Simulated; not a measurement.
# O8Dy4, PBE: a self-consistent calculation at fixed positions

Program: an electronic-structure code (development build), plane waves with its own PAW datasets. The cell is a known structure type with other elements put in, then strained and with its atoms displaced. It was generated, and needn't be a real material.

## Input

Lengths are in Å, energies in eV and positions fractional. Keys for the starting density, mixing and convergence are left out.

```yaml
crystal:
  lattice:
    - [5.586781, -0.018183, -0.036005]
    - [-0.018423, 5.89047, -0.079398]
    - [-0.973988, -0.076779, 5.332631]
  atoms:
    - { symbol: O, position: [0.442175, 0.760368, 0.470527] }
    - { symbol: O, position: [0.567162, 0.2464, 0.040143] }
    - { symbol: O, position: [0.54723, 0.27419, 0.50642] }
    - { symbol: O, position: [0.43798, 0.725557, 0.952624] }
    - { symbol: Dy, position: [0.276466, 0.998195, 0.223686] }
    - { symbol: Dy, position: [0.727231, 0.534729, 0.295599] }
    - { symbol: Dy, position: [0.712553, 0.950534, 0.783982] }
    - { symbol: Dy, position: [0.271526, 0.456001, 0.694782] }
    - { symbol: O, position: [0.04749, 0.345032, 0.341458] }
    - { symbol: O, position: [0.931432, 0.832905, 0.173556] }
    - { symbol: O, position: [0.937763, 0.670421, 0.65674] }
    - { symbol: O, position: [0.054731, 0.176567, 0.830249] }
kpoints:
  mp_grid: { grid: [4, 3, 4], shift: [0.0, 0.0, 0.0] }
magnetization:
  spin_polarized: false
scf:
  occupations: { method: fermi_dirac }
  lower_state_search: "off"
hamiltonian:
  pseudopotentials: { kind: paw }
  xc: pbe
basis:
  ecutwfc: 420
```

## Result

- Free energy: -46956.5418 eV per cell, -3913.0452 eV per atom (its zero depends on the PAW datasets)
- Energy extrapolated to zero smearing: -46955.3167 eV per cell
- Valence electrons: 128
- k-points at the start of the run: 26
- Spin: not polarised

Electrons near each atom are the smooth valence density's integral over a sphere (radii in Å: O 0.95, Dy 1.40). The spheres may overlap, only waves up to 11 Å⁻¹ are summed, and the values aren't ionic charges.

| Atom | Electrons |
|---|---|
| O 1 | 5.65 |
| O 2 | 5.52 |
| O 3 | 5.56 |
| O 4 | 5.59 |
| Dy 5 | 17.98 |
| Dy 6 | 18.09 |
| Dy 7 | 17.89 |
| Dy 8 | 18.05 |
| O 9 | 5.57 |
| O 10 | 5.59 |
| O 11 | 5.57 |
| O 12 | 5.50 |

Long-wave Fourier components of the smooth valence density, as its integral over the cell times exp(-iG·r), in electrons:

| h k l | d, Å | Re | Im |
|---|---|---|---|
| 0 1 0 | 5.888 | -1.58 | 4.58 |
| 1 0 0 | 5.489 | -11.3 | 0.53 |
| 0 0 1 | 5.325 | -5.24 | -1.12 |
| 1 0 -1 | 4.236 | -0.73 | 2.33 |
| 1 -1 0 | 4.038 | 9.23 | 0.26 |
| 0 1 -1 | 4.007 | 17.9 | 1.64 |
| 1 1 0 | 3.992 | -11.7 | -2.01 |
| 0 1 1 | 3.895 | 20.9 | 0.39 |
| 1 0 1 | 3.509 | 0.48 | 1.35 |
| 1 1 -1 | 3.462 | 50.7 | 5.41 |
| 1 -1 -1 | 3.417 | 50.4 | -3.52 |
| 1 -1 1 | 3.050 | -45.4 | 5.57 |
| 1 1 1 | 2.981 | -37.8 | -5.05 |
| 0 2 0 | 2.944 | 18.0 | 9.88 |

This state isn't known to be the ground state.
